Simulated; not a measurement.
# Cr4Si2O8, PBEsol: a self-consistent calculation at fixed positions

Program: an electronic-structure code (development build), plane waves with its own PAW datasets. The cell is a known structure type with other elements put in, at an estimated volume. It was generated, and needn't be a real material.

## Input

Lengths are in Å, energies in eV and positions fractional. Keys for the starting density, mixing and convergence are left out.

```yaml
crystal:
  lattice:
    - [0.0, 4.18566511, 4.18566511]
    - [4.18566511, 0.0, 4.18566511]
    - [4.18566511, 4.18566511, 0.0]
  atoms:
    - { symbol: Cr, position: [0.5, 0.5, 0.5] }
    - { symbol: Cr, position: [0.0, 0.5, 0.5] }
    - { symbol: Cr, position: [0.5, 0.5, 0.0] }
    - { symbol: Cr, position: [0.5, 0.0, 0.5] }
    - { symbol: Si, position: [0.125, 0.125, 0.125] }
    - { symbol: Si, position: [0.875, 0.875, 0.875] }
    - { symbol: O, position: [0.2409, 0.2409, 0.2409] }
    - { symbol: O, position: [0.2227, 0.7591, 0.7591] }
    - { symbol: O, position: [0.2409, 0.2409, 0.7773] }
    - { symbol: O, position: [0.7591, 0.2227, 0.7591] }
    - { symbol: O, position: [0.7773, 0.2409, 0.2409] }
    - { symbol: O, position: [0.7591, 0.7591, 0.7591] }
    - { symbol: O, position: [0.2409, 0.7773, 0.2409] }
    - { symbol: O, position: [0.7591, 0.7591, 0.2227] }
kpoints:
  mp_grid: { grid: [4, 4, 4], shift: [0.0, 0.0, 0.0] }
magnetization:
  spin_polarized: false
scf:
  occupations: { method: fermi_dirac, width: 0.0113 }
  lower_state_search: "off"
hamiltonian:
  pseudopotentials: { kind: paw }
  xc: pbesol
basis:
  ecutwfc: 420
```

## Result

- Free energy: -19128.5605 eV per cell, -1366.3258 eV per atom (its zero depends on the PAW datasets)
- Energy extrapolated to zero smearing: -19128.5576 eV per cell
- Valence electrons: 112
- k-points at the start of the run: 8
- Spin: not polarised

Electrons near each atom are the smooth valence density's integral over a sphere (radii in Å: Cr 1.40, Si 1.40, O 0.95). The spheres may overlap, only waves up to 11 Å⁻¹ are summed, and the values aren't ionic charges.

| Atom | Electrons |
|---|---|
| Cr 1 | 13.33 |
| Cr 2 | 13.33 |
| Cr 3 | 13.33 |
| Cr 4 | 13.33 |
| Si 5 | 6.34 |
| Si 6 | 6.34 |
| O 7 | 5.76 |
| O 8 | 5.76 |
| O 9 | 5.76 |
| O 10 | 5.76 |
| O 11 | 5.76 |
| O 12 | 5.76 |
| O 13 | 5.76 |
| O 14 | 5.76 |

Long-wave Fourier components of the smooth valence density, as its integral over the cell times exp(-iG·r), in electrons:

| h k l | d, Å | Re | Im |
|---|---|---|---|
| 0 0 1 | 4.833 | -16.5 | 0.00 |
| 0 1 0 | 4.833 | -16.5 | 0.00 |
| 1 0 0 | 4.833 | -16.5 | 0.00 |
| 1 1 1 | 4.833 | 16.5 | 0.00 |
| 0 1 -1 | 2.960 | 2.24 | 0.00 |
| 1 0 -1 | 2.960 | 2.24 | 0.00 |
| 1 1 2 | 2.960 | -2.24 | 0.00 |
| 1 -1 0 | 2.960 | 2.24 | 0.00 |
| 1 2 1 | 2.960 | -2.24 | 0.00 |
| 2 1 1 | 2.960 | -2.24 | 0.00 |
| 0 1 2 | 2.524 | -18.1 | 0.00 |
| 0 2 1 | 2.524 | -18.1 | 0.00 |
| 1 0 2 | 2.524 | -18.1 | 0.00 |
| 1 1 -1 | 2.524 | 18.1 | 0.00 |

This state isn't known to be the ground state.
